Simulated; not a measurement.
# Sm3In3Mg3, a composed functional: a self-consistent calculation at fixed positions

Program: an electronic-structure code (development build), plane waves with its own PAW datasets. The cell is a slab in vacuum. It was generated, and needn't be a real material.

## Input

Lengths are in Å, energies in eV and positions fractional. Keys for the starting density, mixing and convergence are left out.

```yaml
crystal:
  lattice:
    - [7.600094, 0.0, 0.0]
    - [3.4045, 7.919606, 0.0]
    - [0.0, 0.0, 20.28623093]
  atoms:
    - { symbol: Sm, position: [0.402125, 0.709203, 0.46616947] }
    - { symbol: Sm, position: [0.459584, 0.326868, 0.58099659] }
    - { symbol: Sm, position: [0.8935, 0.627209, 0.51174857] }
    - { symbol: In, position: [0.011792, 0.955569, 0.41900341] }
    - { symbol: Mg, position: [0.782426, 0.280776, 0.45559773] }
    - { symbol: Mg, position: [0.187462, 0.15948, 0.49431219] }
    - { symbol: Mg, position: [0.923493, 0.982863, 0.53660287] }
    - { symbol: In, position: [0.509547, 0.959302, 0.54801344] }
    - { symbol: In, position: [0.311435, 0.366217, 0.43681683] }
kpoints:
  mp_grid: { grid: [3, 3, 1], shift: [0.5, 0.0, 0.0] }
magnetization:
  spin_polarized: false
scf:
  occupations: { method: fermi_dirac }
hamiltonian:
  pseudopotentials: { kind: paw }
  xc: { exchange: r2scan, correlation: pbesol }
efield:
  axis: 3
  dipole_correction: true
  amplitude: -0.048
basis:
  ecutwfc: 500
```

## Result

- Free energy: -47434.2467 eV per cell, -5270.4719 eV per atom (its zero depends on the PAW datasets)
- Energy extrapolated to zero smearing: -47433.9988 eV per cell
- Valence electrons: 117
- k-points at the start of the run: 5
- Spin: not polarised

Electrons near each atom are the smooth valence density's integral over a sphere (radii in Å: Sm 1.40, In 1.40, Mg 1.40). The spheres may overlap, only waves up to 11 Å⁻¹ are summed, and the values aren't ionic charges.

| Atom | Electrons |
|---|---|
| Sm 1 | 13.69 |
| Sm 2 | 13.70 |
| Sm 3 | 13.65 |
| In 4 | 11.54 |
| Mg 5 | 8.86 |
| Mg 6 | 9.04 |
| Mg 7 | 8.98 |
| In 8 | 11.55 |
| In 9 | 11.45 |

Long-wave Fourier components of the smooth valence density, as the integral over the cell of the density times exp(-iG·r), in electrons:

| h k l | d, Å | Re | Im |
|---|---|---|---|
| 0 0 1 | 20.286 | -109 | -2.77 |
| 0 0 2 | 10.143 | 87.8 | 5.01 |
| 0 1 0 | 7.920 | 7.60 | -7.12 |
| 0 1 1 | 7.377 | -4.61 | 5.80 |
| 0 1 -1 | 7.377 | -9.21 | 5.14 |
| 1 0 0 | 6.982 | -4.69 | -9.12 |
| 0 0 3 | 6.762 | -59.5 | -6.31 |
| 1 1 0 | 6.716 | 5.57 | 10.8 |
| 1 0 1 | 6.602 | -0.61 | -1.52 |
| 1 0 -1 | 6.602 | 7.85 | 17.4 |
| 1 1 1 | 6.376 | -8.75 | -17.1 |
| 1 1 -1 | 6.376 | 0.77 | 0.71 |
| 0 1 2 | 6.242 | 1.83 | -2.85 |
| 0 1 -2 | 6.242 | 8.32 | 0.68 |

This state isn't known to be the ground state. Spin polarisation was switched off, and a magnetic state may lie much lower.
